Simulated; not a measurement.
# Pr3InN, PBE +U: a self-consistent calculation at fixed positions

Program: an electronic-structure code (development build), plane waves with its own PAW datasets. The cell matches entry 1533890 of the Crystallography Open Database, at 1.017 times its volume per atom.

## Input

Lengths are in Å, energies in eV and positions fractional. Keys for the starting density, mixing and convergence are left out.

```yaml
crystal:
  lattice:
    - [5.03801961, 0.0, 0.0]
    - [0.0, 5.03801961, 0.0]
    - [0.0, 0.0, 5.03801961]
  atoms:
    - { symbol: Pr, position: [0.5, 0.5, 0.0], spin: 2.0 }
    - { symbol: Pr, position: [0.0, 0.5, 0.5], spin: 2.0 }
    - { symbol: Pr, position: [0.5, 0.0, 0.5], spin: 2.0 }
    - { symbol: In, position: [0.0, 0.0, 0.0] }
    - { symbol: "N", position: [0.5, 0.5, 0.5] }
kpoints:
  mp_grid: { grid: [4, 4, 4], shift: [0.5, 0.5, 0.5] }
magnetization:
  spin_polarized: true
scf:
  occupations: { method: fermi_dirac }
hamiltonian:
  pseudopotentials: { kind: paw }
  xc: pbe
  hubbard:
    projectors: all-electron-ortho-atomic
    sites: [{ species: Pr, l: f, u_eff: 4.23 }]
basis:
  ecutwfc: 420
```

## Result

- Free energy: -26788.0688 eV per cell, -5357.6138 eV per atom (its zero depends on the PAW datasets)
- Energy extrapolated to zero smearing: -26788.0330 eV per cell
- Valence electrons: 57
- k-points at the start of the run: 32 (the crystal's symmetry wasn't imposed)
- Spin: collinear
- Total spin moment of the cell: about 6.4 μB

Electrons near each atom are the smooth valence density's integral over a sphere (radii in Å: Pr 1.40, In 1.40, N 1.02). The spheres may overlap, only waves up to 11 Å⁻¹ are summed, and the values aren't ionic charges. The spin moments are the program's own, from other spheres that don't overlap.

| Atom | Electrons | Spin moment, μB |
|---|---|---|
| Pr 1 | 10.44 | 1.96 |
| Pr 2 | 10.44 | 1.96 |
| Pr 3 | 10.44 | 1.96 |
| In 4 | 11.49 | -0.06 |
| N 5 | 4.81 | -0.07 |

Long-wave Fourier components of the smooth valence density, as its integral over the cell times exp(-iG·r), in electrons:

| h k l | d, Å | Re | Im |
|---|---|---|---|
| 0 0 1 | 5.038 | -3.17 | 0.00 |
| 0 1 0 | 5.038 | -3.17 | 0.00 |
| 1 0 0 | 5.038 | -3.17 | 0.00 |
| 0 1 1 | 3.562 | 5.74 | 0.00 |
| 0 1 -1 | 3.562 | 5.74 | 0.00 |
| 1 0 1 | 3.562 | 5.74 | 0.00 |
| 1 0 -1 | 3.562 | 5.74 | 0.00 |
| 1 1 0 | 3.562 | 5.74 | 0.00 |
| 1 -1 0 | 3.562 | 5.74 | 0.00 |
| 1 1 1 | 2.909 | 19.9 | 0.00 |
| 1 1 -1 | 2.909 | 19.9 | 0.00 |
| 1 -1 1 | 2.909 | 19.9 | 0.00 |
| 1 -1 -1 | 2.909 | 19.9 | 0.00 |
| 0 0 2 | 2.519 | 21.8 | 0.00 |

This state isn't known to be the ground state. An open f shell has many self-consistent states, and a run often ends in a higher one.
